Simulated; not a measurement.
# La4Sn2Mg10, PBE: a self-consistent calculation at fixed positions

Program: an electronic-structure code (development build), plane waves with its own PAW datasets. The cell is a known structure type with other elements put in, then strained and with its atoms displaced. It was generated, and needn't be a real material.

## Input

Lengths are in Å, energies in eV and positions fractional. Keys for the starting density, mixing and convergence are left out.

```yaml
crystal:
  lattice:
    - [4.716501, 0.117635, -0.003355]
    - [2.141724, -8.689333, -0.055134]
    - [0.006734, -0.058292, -9.349871]
  atoms:
    - { symbol: La, position: [0.77539, 0.402969, 0.747537] }
    - { symbol: La, position: [0.255098, 0.584715, 0.252048] }
    - { symbol: La, position: [0.897541, 0.019157, 0.996083] }
    - { symbol: La, position: [0.001589, 0.004216, 0.478459] }
    - { symbol: Sn, position: [0.450928, 0.081731, 0.763963] }
    - { symbol: Sn, position: [0.57697, 0.852509, 0.244291] }
    - { symbol: Mg, position: [0.139283, 0.663691, 0.881422] }
    - { symbol: Mg, position: [0.779447, 0.385692, 0.434866] }
    - { symbol: Mg, position: [0.746313, 0.403538, 0.119761] }
    - { symbol: Mg, position: [0.210836, 0.630532, 0.566272] }
    - { symbol: Mg, position: [0.334145, 0.354888, 0.994929] }
    - { symbol: Mg, position: [0.613273, 0.720922, 0.474194] }
    - { symbol: Mg, position: [0.630012, 0.699419, 0.020234] }
    - { symbol: Mg, position: [0.364787, 0.297627, 0.50615] }
    - { symbol: Mg, position: [0.622529, 0.811871, 0.746795] }
    - { symbol: Mg, position: [0.411698, 0.20508, 0.232645] }
kpoints:
  mp_grid: { grid: [4, 2, 2], shift: [0.5, 0.0, 0.0] }
magnetization:
  spin_polarized: false
scf:
  occupations: { method: gaussian, width: 0.0589 }
  lower_state_search: "off"
hamiltonian:
  pseudopotentials: { kind: paw }
  xc: pbe
basis:
  ecutwfc: 420
```

## Result

- Free energy: -56284.2789 eV per cell, -3517.7674 eV per atom (its zero depends on the PAW datasets)
- Energy extrapolated to zero smearing: -56284.2653 eV per cell
- Valence electrons: 172
- k-points at the start of the run: 8
- Spin: not polarised

Electrons near each atom are the smooth valence density's integral over a sphere (radii in Å: La 1.40, Sn 1.40, Mg 1.40). The spheres may overlap, only waves up to 11 Å⁻¹ are summed, and the values aren't ionic charges.

| Atom | Electrons |
|---|---|
| La 1 | 8.24 |
| La 2 | 8.39 |
| La 3 | 8.22 |
| La 4 | 8.16 |
| Sn 5 | 12.42 |
| Sn 6 | 12.52 |
| Mg 7 | 9.08 |
| Mg 8 | 9.21 |
| Mg 9 | 9.22 |
| Mg 10 | 9.15 |
| Mg 11 | 9.17 |
| Mg 12 | 9.35 |
| Mg 13 | 9.27 |
| Mg 14 | 9.17 |
| Mg 15 | 9.25 |
| Mg 16 | 9.06 |

Long-wave Fourier components of the smooth valence density, as its integral over the cell times exp(-iG·r), in electrons:

| h k l | d, Å | Re | Im |
|---|---|---|---|
| 0 0 1 | 9.349 | -1.19 | -3.13 |
| 0 1 0 | 8.739 | -11.2 | 6.87 |
| 0 1 1 | 6.424 | -2.11 | 6.70 |
| 0 1 -1 | 6.345 | 3.38 | -5.64 |
| 0 0 2 | 4.675 | 6.91 | 1.47 |
| 1 0 0 | 4.608 | -33.2 | 7.25 |
| 1 1 0 | 4.494 | -14.3 | 3.92 |
| 0 2 0 | 4.370 | -15.7 | 6.22 |
| 0 1 2 | 4.144 | -21.8 | 2.46 |
| 1 0 -1 | 4.135 | -4.50 | -2.02 |
| 1 0 1 | 4.131 | 3.07 | 10.1 |
| 0 1 -2 | 4.101 | -13.7 | -6.81 |
| 1 1 1 | 4.058 | -8.55 | 1.56 |
| 1 1 -1 | 4.043 | 1.49 | 9.37 |

This state isn't known to be the ground state.
